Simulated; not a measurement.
# O8CoW2Pb2, PBE: a self-consistent calculation at fixed positions

Program: an electronic-structure code (development build), plane waves with its own PAW datasets. The cell is a known structure type with other elements put in, at an estimated volume. It was generated, and needn't be a real material.

## Input

Lengths are in Å, energies in eV and positions fractional. Keys for the starting density, mixing and convergence are left out.

```yaml
crystal:
  lattice:
    - [5.438836, 0.0, 0.0]
    - [2.679625, 5.622307, 0.0]
    - [-0.165625, 2.455819, 6.016556]
  atoms:
    - { symbol: O, position: [0.033, 0.2413, 0.9237] }
    - { symbol: O, position: [0.967, 0.7587, 0.0763] }
    - { symbol: Co, position: [0.5, 0.0, 0.0] }
    - { symbol: W, position: [0.7374, 0.5335, 0.6644] }
    - { symbol: W, position: [0.2626, 0.4665, 0.3356] }
    - { symbol: O, position: [0.5492, 0.2783, 0.6668] }
    - { symbol: O, position: [0.4508, 0.7217, 0.3332] }
    - { symbol: O, position: [0.9554, 0.726, 0.5409] }
    - { symbol: O, position: [0.0446, 0.274, 0.4591] }
    - { symbol: O, position: [0.4868, 0.7506, 0.8065] }
    - { symbol: O, position: [0.5132, 0.2494, 0.1935] }
    - { symbol: Pb, position: [0.977, 0.074, 0.257] }
    - { symbol: Pb, position: [0.023, 0.926, 0.743] }
kpoints:
  mp_grid: { grid: [4, 4, 3], shift: [0.0, 0.0, 0.5] }
magnetization:
  spin_polarized: false
scf:
  occupations: { method: fermi_dirac, width: 0.0368 }
  lower_state_search: "off"
hamiltonian:
  pseudopotentials: { kind: paw }
  xc: pbe
basis:
  ecutwfc: 420
```

## Result

- Free energy: -54241.0546 eV per cell, -4172.3888 eV per atom (its zero depends on the PAW datasets)
- Energy extrapolated to zero smearing: -54241.0309 eV per cell
- Valence electrons: 121
- k-points at the start of the run: 26
- Spin: not polarised

Electrons near each atom are the smooth valence density's integral over a sphere (radii in Å: O 0.95, Co 1.39, W 1.40, Pb 1.40). The spheres may overlap, only waves up to 11 Å⁻¹ are summed, and the values aren't ionic charges.

| Atom | Electrons |
|---|---|
| O 1 | 5.65 |
| O 2 | 5.65 |
| Co 3 | 16.01 |
| W 4 | 12.35 |
| W 5 | 12.35 |
| O 6 | 5.56 |
| O 7 | 5.56 |
| O 8 | 5.67 |
| O 9 | 5.67 |
| O 10 | 5.61 |
| O 11 | 5.61 |
| Pb 12 | 12.17 |
| Pb 13 | 12.17 |

Long-wave Fourier components of the smooth valence density, as its integral over the cell times exp(-iG·r), in electrons:

| h k l | d, Å | Re | Im |
|---|---|---|---|
| 0 0 1 | 6.017 | 0.18 | 0.00 |
| 0 1 0 | 5.205 | 10.6 | 0.00 |
| 0 1 1 | 4.975 | 15.7 | 0.00 |
| 1 1 0 | 4.825 | 2.19 | 0.00 |
| 1 0 0 | 4.814 | 4.21 | 0.00 |
| 1 0 -1 | 4.181 | 1.44 | 0.00 |
| 1 1 1 | 4.082 | 0.80 | 0.00 |
| 1 1 -1 | 3.511 | -25.0 | 0.00 |
| 1 0 1 | 3.443 | -25.9 | 0.00 |
| 0 1 -1 | 3.358 | 32.2 | 0.00 |
| 0 1 2 | 3.176 | 7.42 | 0.00 |
| 1 -1 -1 | 3.056 | -32.3 | 0.00 |
| 1 2 1 | 3.022 | -33.9 | 0.00 |
| 0 0 2 | 3.008 | -7.55 | 0.00 |

This state isn't known to be the ground state.
